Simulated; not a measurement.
# Sn2Ga4Zn2, a composed functional: a self-consistent calculation at fixed positions

Program: an electronic-structure code (development build), plane waves with its own PAW datasets. The cell is a known structure type with other elements put in, at an estimated volume. It was generated, and needn't be a real material.

## Input

Lengths are in Å, energies in eV and positions fractional. Keys for the starting density, mixing and convergence are left out.

```yaml
crystal:
  lattice:
    - [0.0, 5.715305, 0.0]
    - [5.715305, 0.0, 0.0]
    - [2.857652, 2.857652, -5.715305]
  atoms:
    - { symbol: Sn, position: [0.5, 0.5, 0.0] }
    - { symbol: Sn, position: [0.25, 0.75, 0.5] }
    - { symbol: Ga, position: [0.375, 0.362, 0.75] }
    - { symbol: Ga, position: [0.638, 0.125, 0.25] }
    - { symbol: Ga, position: [0.875, 0.888, 0.75] }
    - { symbol: Ga, position: [0.112, 0.625, 0.25] }
    - { symbol: Zn, position: [0.0, 0.0, 0.0] }
    - { symbol: Zn, position: [0.75, 0.25, 0.5] }
kpoints:
  mp_grid: { grid: [2, 2, 2], shift: [0, 0, 0] }
magnetization:
  spin_polarized: false
scf:
  occupations: { method: fermi_dirac }
hamiltonian:
  pseudopotentials: { kind: paw }
  xc:
    exchange: pbe
    correlation: pbe
    exx: { coeff: 0.182, omega: 0.188 }
basis:
  ecutwfc: 420
```

## Result

The hybrid ran on the mesh above. Its free energy and density were then corrected to a 4×4×3 mesh, by adding the change that a PBE run showed between the two meshes.

- Free energy: -33821.9077 eV per cell, -4227.7385 eV per atom (its zero depends on the PAW datasets)
- Valence electrons: 104
- k-points at the start of the run: 4
- Spin: not polarised

Electrons near each atom are the smooth valence density's integral over a sphere (radii in Å: Sn 1.40, Ga 1.40, Zn 1.40). The spheres may overlap, only waves up to 11 Å⁻¹ are summed, and the values aren't ionic charges.

| Atom | Electrons |
|---|---|
| Sn 1 | 12.48 |
| Sn 2 | 12.48 |
| Ga 3 | 12.16 |
| Ga 4 | 12.16 |
| Ga 5 | 12.16 |
| Ga 6 | 12.16 |
| Zn 7 | 11.33 |
| Zn 8 | 11.33 |

Long-wave Fourier components of the smooth valence density, as its integral over the cell times exp(-iG·r), in electrons:

| h k l | d, Å | Re | Im |
|---|---|---|---|
| 1 0 0 | 5.112 | 0.40 | 0.41 |
| 0 1 0 | 5.112 | 0.41 | -0.40 |
| 0 1 1 | 5.112 | 0.40 | 0.41 |
| 1 0 1 | 5.112 | 0.41 | -0.40 |
| 1 -1 1 | 3.300 | 35.2 | 37.9 |
| 1 -1 -1 | 3.300 | 35.2 | -37.9 |
| 1 1 0 | 3.300 | 35.2 | 37.9 |
| 1 1 2 | 3.300 | 35.3 | -38.0 |
| 0 1 2 | 3.170 | -0.99 | 0.99 |
| 0 1 -1 | 3.170 | -0.98 | -0.98 |
| 1 0 -1 | 3.170 | -0.98 | 0.98 |
| 1 0 2 | 3.170 | -0.99 | -0.99 |
| 0 0 2 | 2.858 | -3.33 | 0.02 |
| 0 2 1 | 2.858 | -3.03 | -0.01 |

This state isn't known to be the ground state.
